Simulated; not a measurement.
# Cd2Ti2O6, PBE +U: a self-consistent calculation at fixed positions

Program: an electronic-structure code (development build), plane waves with its own PAW datasets. The cell is a slab in vacuum. It was generated, and needn't be a real material.

## Input

Lengths are in Å, energies in eV and positions fractional. Keys for the starting density, mixing and convergence are left out.

```yaml
crystal:
  lattice:
    - [3.787161, 0.0, 0.0]
    - [-0.055952, -3.807055, 0.0]
    - [0.0, 0.0, 22.94765527]
  atoms:
    - { symbol: Cd, position: [0.001616, 0.987354, 0.3766223] }
    - { symbol: Cd, position: [0.001416, 0.963985, 0.53706369] }
    - { symbol: Ti, position: [0.518823, 0.465048, 0.453375], spin: 1.0 }
    - { symbol: Ti, position: [0.512644, 0.439769, 0.62959179], spin: 1.0 }
    - { symbol: O, position: [0.00405, 0.960814, 0.46033532] }
    - { symbol: O, position: [0.015698, 0.936918, 0.62687273] }
    - { symbol: O, position: [0.962507, 0.503644, 0.37040821] }
    - { symbol: O, position: [0.977784, 0.41694, 0.54389242] }
    - { symbol: O, position: [0.494328, 0.998231, 0.37522987] }
    - { symbol: O, position: [0.518024, 0.957669, 0.54658084] }
kpoints:
  mp_grid: { grid: [5, 5, 1], shift: [0.0, 0.5, 0.0] }
magnetization:
  spin_polarized: true
scf:
  occupations: { method: fermi_dirac }
hamiltonian:
  pseudopotentials: { kind: paw }
  xc: pbe
  hubbard:
    sites: [{ species: Ti, l: d, u_eff: 1.61 }]
    projectors: all-electron-ortho-atomic
efield:
  axis: 3
  dipole_correction: true
  amplitude: 0.264
basis:
  ecutwfc: 420
```

## Result

- Free energy: -24894.5042 eV per cell, -2489.4504 eV per atom (its zero depends on the PAW datasets)
- Energy extrapolated to zero smearing: -24894.4479 eV per cell
- Valence electrons: 100
- k-points at the start of the run: 13
- Spin: collinear
- Total spin moment of the cell: about 3.0 μB

Electrons near each atom are the smooth valence density's integral over a sphere (radii in Å: Cd 1.40, Ti 1.40, O 0.95). The spheres may overlap, only waves up to 11 Å⁻¹ are summed, and the values aren't ionic charges. The spin moments are the program's own, from other spheres that don't overlap.

| Atom | Electrons | Spin moment, μB |
|---|---|---|
| Cd 1 | 20.16 | -0.01 |
| Cd 2 | 20.86 | 0.00 |
| Ti 3 | 10.19 | 1.08 |
| Ti 4 | 10.22 | 1.55 |
| O 5 | 5.84 | -0.02 |
| O 6 | 5.51 | -0.06 |
| O 7 | 5.69 | -0.04 |
| O 8 | 5.79 | -0.01 |
| O 9 | 5.72 | -0.05 |
| O 10 | 5.75 | -0.03 |

Long-wave Fourier components of the smooth valence density, as its integral over the cell times exp(-iG·r), in electrons:

| h k l | d, Å | Re | Im |
|---|---|---|---|
| 0 0 1 | 22.948 | -82.7 | -6.58 |
| 0 0 2 | 11.474 | 41.2 | 7.91 |
| 0 0 3 | 7.649 | 0.87 | -1.91 |
| 0 0 4 | 5.737 | -22.3 | -8.95 |
| 0 0 5 | 4.590 | 17.7 | 19.2 |
| 0 0 6 | 3.825 | 1.77 | -23.7 |
| 0 1 0 | 3.807 | 24.1 | 1.90 |
| 1 0 0 | 3.787 | 23.7 | 3.05 |
| 0 1 1 | 3.756 | -19.5 | -9.74 |
| 0 1 -1 | 3.756 | -21.7 | 6.04 |
| 1 0 1 | 3.736 | -19.7 | -11.0 |
| 1 0 -1 | 3.736 | -20.5 | 5.78 |
| 0 1 2 | 3.613 | 10.7 | 10.4 |
| 0 1 -2 | 3.613 | 12.9 | -7.07 |

This state isn't known to be the ground state.
